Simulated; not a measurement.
# Bi2CO5, PBE: a self-consistent calculation at fixed positions

Program: an electronic-structure code (development build), plane waves with its own PAW datasets. The cell matches entry 9004677 of the Crystallography Open Database, at 0.988 times its volume per atom.

## Input

Lengths are in Å, energies in eV and positions fractional. Keys for the starting density, mixing and convergence are left out.

```yaml
crystal:
  lattice:
    - [0.0, 3.846847, 0.0]
    - [3.849835, 0.0, 0.0]
    - [1.924918, 1.923423, -6.810672]
  atoms:
    - { symbol: Bi, position: [0.0, 0.0, 0.0] }
    - { symbol: Bi, position: [0.68433, 0.68433, 0.63134] }
    - { symbol: C, position: [0.338, 0.338, 0.324] }
    - { symbol: O, position: [0.604, 0.104, 0.792] }
    - { symbol: O, position: [0.102, 0.602, 0.796] }
    - { symbol: O, position: [0.591, 0.305, 0.39] }
    - { symbol: O, position: [0.019, 0.305, 0.39] }
    - { symbol: O, position: [0.443, 0.443, 0.114] }
kpoints:
  mp_grid: { grid: [5, 5, 3], shift: [0.5, 0.0, 0.0] }
magnetization:
  spin_polarized: false
scf:
  occupations: { method: fermi_dirac }
  lower_state_search: "off"
hamiltonian:
  pseudopotentials: { kind: paw }
  xc: pbe
basis:
  ecutwfc: 420
```

## Result

- Free energy: -27874.1711 eV per cell, -3484.2714 eV per atom (its zero depends on the PAW datasets)
- Energy extrapolated to zero smearing: -27874.1505 eV per cell
- Valence electrons: 64
- k-points at the start of the run: 38
- Spin: not polarised

Electrons near each atom are the smooth valence density's integral over a sphere (radii in Å: Bi 1.40, C 1.06, O 0.95). The spheres may overlap, only waves up to 11 Å⁻¹ are summed, and the values aren't ionic charges.

| Atom | Electrons |
|---|---|
| Bi 1 | 12.52 |
| Bi 2 | 12.79 |
| C 3 | 6.45 |
| O 4 | 5.69 |
| O 5 | 5.68 |
| O 6 | 6.20 |
| O 7 | 6.20 |
| O 8 | 5.76 |

Long-wave Fourier components of the smooth valence density, as its integral over the cell times exp(-iG·r), in electrons:

| h k l | d, Å | Re | Im |
|---|---|---|---|
| 0 0 1 | 6.811 | 1.22 | 6.33 |
| 0 1 0 | 3.705 | -3.80 | -4.71 |
| 0 1 1 | 3.705 | -3.80 | 4.71 |
| 1 0 1 | 3.702 | 0.44 | -6.97 |
| 1 0 0 | 3.702 | 0.44 | 6.97 |
| 0 0 2 | 3.405 | 1.13 | 2.69 |
| 0 1 2 | 2.936 | 22.2 | 2.03 |
| 0 1 -1 | 2.936 | 22.2 | -2.03 |
| 1 0 2 | 2.935 | 13.2 | 7.62 |
| 1 0 -1 | 2.935 | 13.2 | -7.62 |
| 1 1 1 | 2.721 | 9.89 | 0.00 |
| 1 -1 0 | 2.721 | 9.89 | 0.00 |
| 1 1 0 | 2.527 | 3.36 | 5.91 |
| 1 1 2 | 2.527 | 3.36 | -5.91 |

This state isn't known to be the ground state.
